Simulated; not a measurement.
# O3LuLa, r2SCAN: a self-consistent calculation at fixed positions

Program: an electronic-structure code (development build), plane waves with its own PAW datasets. The cell is a known structure type with other elements put in, at an estimated volume. It was generated, and needn't be a real material.

## Input

Lengths are in Å, energies in eV and positions fractional. Keys for the starting density, mixing and convergence are left out.

```yaml
crystal:
  lattice:
    - [4.098553, 0.0, 0.0]
    - [0.0, 4.098553, 0.0]
    - [0.0, 0.0, 4.098553]
  atoms:
    - { symbol: O, position: [0.5, 0.5, 0.0] }
    - { symbol: O, position: [0.0, 0.5, 0.5] }
    - { symbol: O, position: [0.5, 0.0, 0.5] }
    - { symbol: Lu, position: [0.5, 0.5, 0.5] }
    - { symbol: La, position: [0.0, 0.0, 0.0] }
kpoints:
  mp_grid: { grid: [5, 5, 5], shift: [0.5, 0.5, 0.5] }
magnetization:
  spin_polarized: false
scf:
  occupations: { method: gaussian, width: 0.2004 }
  lower_state_search: "off"
hamiltonian:
  pseudopotentials: { kind: paw }
  xc: r2scan
basis:
  ecutwfc: 500
```

## Result

- Free energy: -22723.1085 eV per cell, -4544.6217 eV per atom (its zero depends on the PAW datasets)
- Energy extrapolated to zero smearing: -22723.1085 eV per cell
- Valence electrons: 54
- k-points at the start of the run: 10
- Spin: not polarised

Electrons near each atom are the smooth valence density's integral over a sphere (radii in Å: O 0.95, Lu 1.40, La 1.40). The spheres may overlap, only waves up to 11 Å⁻¹ are summed, and the values aren't ionic charges.

| Atom | Electrons |
|---|---|
| O 1 | 5.79 |
| O 2 | 5.79 |
| O 3 | 5.79 |
| Lu 4 | 24.00 |
| La 5 | 7.96 |

Long-wave Fourier components of the smooth valence density, as the integral over the cell of the density times exp(-iG·r), in electrons:

| h k l | d, Å | Re | Im |
|---|---|---|---|
| 0 0 1 | 4.099 | -19.4 | 0.00 |
| 0 1 0 | 4.099 | -19.4 | 0.00 |
| 1 0 0 | 4.099 | -19.4 | 0.00 |
| 0 1 1 | 2.898 | 16.2 | 0.00 |
| 0 1 -1 | 2.898 | 16.2 | 0.00 |
| 1 0 1 | 2.898 | 16.2 | 0.00 |
| 1 0 -1 | 2.898 | 16.2 | 0.00 |
| 1 1 0 | 2.898 | 16.2 | 0.00 |
| 1 -1 0 | 2.898 | 16.2 | 0.00 |
| 1 1 1 | 2.366 | -0.97 | 0.00 |
| 1 1 -1 | 2.366 | -0.97 | 0.00 |
| 1 -1 1 | 2.366 | -0.97 | 0.00 |
| 1 -1 -1 | 2.366 | -0.97 | 0.00 |
| 0 0 2 | 2.049 | 24.0 | 0.00 |

This state isn't known to be the ground state.
